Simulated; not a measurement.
# O4Na2Cu2, r2SCAN: a self-consistent calculation at fixed positions

Program: an electronic-structure code (development build), plane waves with its own PAW datasets. The cell is a slab in vacuum. It was generated, and needn't be a real material.

## Input

Lengths are in Å, energies in eV and positions fractional. Keys for the starting density, mixing and convergence are left out.

```yaml
crystal:
  lattice:
    - [2.800061, 0.0, 0.0]
    - [0.056884, -6.080754, 0.0]
    - [0.0, 0.0, 14.447051]
  atoms:
    - { symbol: O, position: [0.752824, 0.939677, 0.125066] }
    - { symbol: O, position: [0.277581, 0.200707, 0.317294] }
    - { symbol: O, position: [0.76305, 0.318189, 0.067872] }
    - { symbol: O, position: [0.255304, 0.588807, 0.2496] }
    - { symbol: Na, position: [0.240972, 0.632639, 0.091751] }
    - { symbol: Na, position: [0.74432, 0.900176, 0.289296] }
    - { symbol: Cu, position: [0.21983, 0.137992, 0.089554] }
    - { symbol: Cu, position: [0.764873, 0.406059, 0.289294] }
kpoints:
  mp_grid: { grid: [6, 3, 1], shift: [0.5, 0.5, 0.0] }
magnetization:
  spin_polarized: false
scf:
  occupations: { method: fermi_dirac, width: 0.0461 }
  lower_state_search: "off"
hamiltonian:
  pseudopotentials: { kind: paw }
  xc: r2scan
basis:
  ecutwfc: 500
```

## Result

- Free energy: -18511.4720 eV per cell, -2313.9340 eV per atom (its zero depends on the PAW datasets)
- Energy extrapolated to zero smearing: -18511.4719 eV per cell
- Valence electrons: 80
- k-points at the start of the run: 9
- Spin: not polarised

Electrons near each atom are the smooth valence density's integral over a sphere (radii in Å: O 0.95, Na 1.40, Cu 1.40). The spheres may overlap, only waves up to 11 Å⁻¹ are summed, and the values aren't ionic charges.

| Atom | Electrons |
|---|---|
| O 1 | 5.62 |
| O 2 | 5.59 |
| O 3 | 5.71 |
| O 4 | 5.64 |
| Na 5 | 8.39 |
| Na 6 | 8.39 |
| Cu 7 | 19.70 |
| Cu 8 | 19.30 |

Long-wave Fourier components of the smooth valence density, as its integral over the cell times exp(-iG·r), in electrons:

| h k l | d, Å | Re | Im |
|---|---|---|---|
| 0 0 1 | 14.447 | 23.7 | -59.5 |
| 0 0 2 | 7.223 | -17.9 | -17.2 |
| 0 1 0 | 6.081 | -2.26 | -18.0 |
| 0 1 1 | 5.604 | -3.40 | -0.86 |
| 0 1 -1 | 5.604 | 18.8 | -11.0 |
| 0 0 3 | 4.816 | 16.1 | -8.16 |
| 0 1 2 | 4.652 | 9.55 | -12.5 |
| 0 1 -2 | 4.652 | 12.9 | 8.86 |
| 0 1 3 | 3.775 | -15.3 | -25.5 |
| 0 1 -3 | 3.775 | -0.03 | 5.84 |
| 0 0 4 | 3.612 | -3.31 | -45.9 |
| 0 1 4 | 3.105 | -31.2 | 5.19 |
| 0 1 -4 | 3.105 | 2.22 | 1.10 |
| 0 2 0 | 3.040 | 3.22 | -1.33 |

This state isn't known to be the ground state.
